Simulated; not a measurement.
# TmRu2PdCl, PBE: a self-consistent calculation at fixed positions

Program: an electronic-structure code (development build), plane waves with its own PAW datasets. The cell is a crystal's, with a point defect. It was generated, and needn't be a real material.

## Input

Lengths are in Å, energies in eV and positions fractional. Keys for the starting density, mixing and convergence are left out.

```yaml
crystal:
  lattice:
    - [-7.2e-05, 4.214516, 4.2e-05]
    - [4.214235, -7.2e-05, -0.000482]
    - [2.107643, 2.107173, -4.91249]
  atoms:
    - { symbol: Tm, position: [0.98323, 0.978894, 0.008054], spin: 2.0 }
    - { symbol: Ru, position: [0.752967, 0.211692, 0.508676], spin: 2.0 }
    - { symbol: Ru, position: [0.255614, 0.74778, 0.508464], spin: 2.0 }
    - { symbol: Pd, position: [0.342546, 0.382708, 0.273683], spin: 1.0 }
    - { symbol: Cl, position: [0.637579, 0.622687, 0.742024] }
kpoints:
  mp_grid: { grid: [5, 5, 4], shift: [0.0, 0.0, 0.0] }
magnetization:
  spin_polarized: true
scf:
  occupations: { method: fermi_dirac }
hamiltonian:
  pseudopotentials: { kind: paw }
  xc: pbe
basis:
  ecutwfc: 420
```

## Result

- Free energy: -32719.5408 eV per cell, -6543.9082 eV per atom (its zero depends on the PAW datasets)
- Energy extrapolated to zero smearing: -32719.3721 eV per cell
- Valence electrons: 80
- k-points at the start of the run: 51
- Spin: collinear
- Total spin moment of the cell: about 1.4 μB

Electrons near each atom are the smooth valence density's integral over a sphere (radii in Å: Tm 1.40, Ru 1.40, Pd 1.40, Cl 1.28). The spheres may overlap, only waves up to 11 Å⁻¹ are summed, and the values aren't ionic charges. The spin moments are the program's own, from other spheres that don't overlap.

| Atom | Electrons | Spin moment, μB |
|---|---|---|
| Tm 1 | 20.81 | 1.40 |
| Ru 2 | 15.39 | 0.03 |
| Ru 3 | 15.36 | 0.01 |
| Pd 4 | 17.83 | 0.01 |
| Cl 5 | 6.51 | 0.00 |

Long-wave Fourier components of the smooth valence density, as its integral over the cell times exp(-iG·r), in electrons:

| h k l | d, Å | Re | Im |
|---|---|---|---|
| 0 0 1 | 4.912 | -9.31 | -9.36 |
| 0 1 1 | 3.873 | 4.58 | 9.32 |
| 1 0 0 | 3.873 | 7.11 | -6.17 |
| 1 0 1 | 3.873 | 4.51 | 7.05 |
| 0 1 0 | 3.873 | 6.96 | -3.40 |
| 1 -1 0 | 2.980 | 11.3 | 5.12 |
| 1 1 1 | 2.980 | 11.2 | 2.06 |
| 0 1 2 | 2.586 | 27.4 | 3.12 |
| 1 0 -1 | 2.586 | 25.6 | -0.38 |
| 1 0 2 | 2.586 | 23.9 | 4.64 |
| 0 1 -1 | 2.586 | 22.0 | -2.28 |
| 1 -1 -1 | 2.548 | 26.0 | 5.31 |
| 1 1 2 | 2.548 | 28.7 | -5.46 |
| 1 -1 1 | 2.548 | 31.2 | -11.8 |

This state isn't known to be the ground state. An open f shell has many self-consistent states, and a run often ends in a higher one.
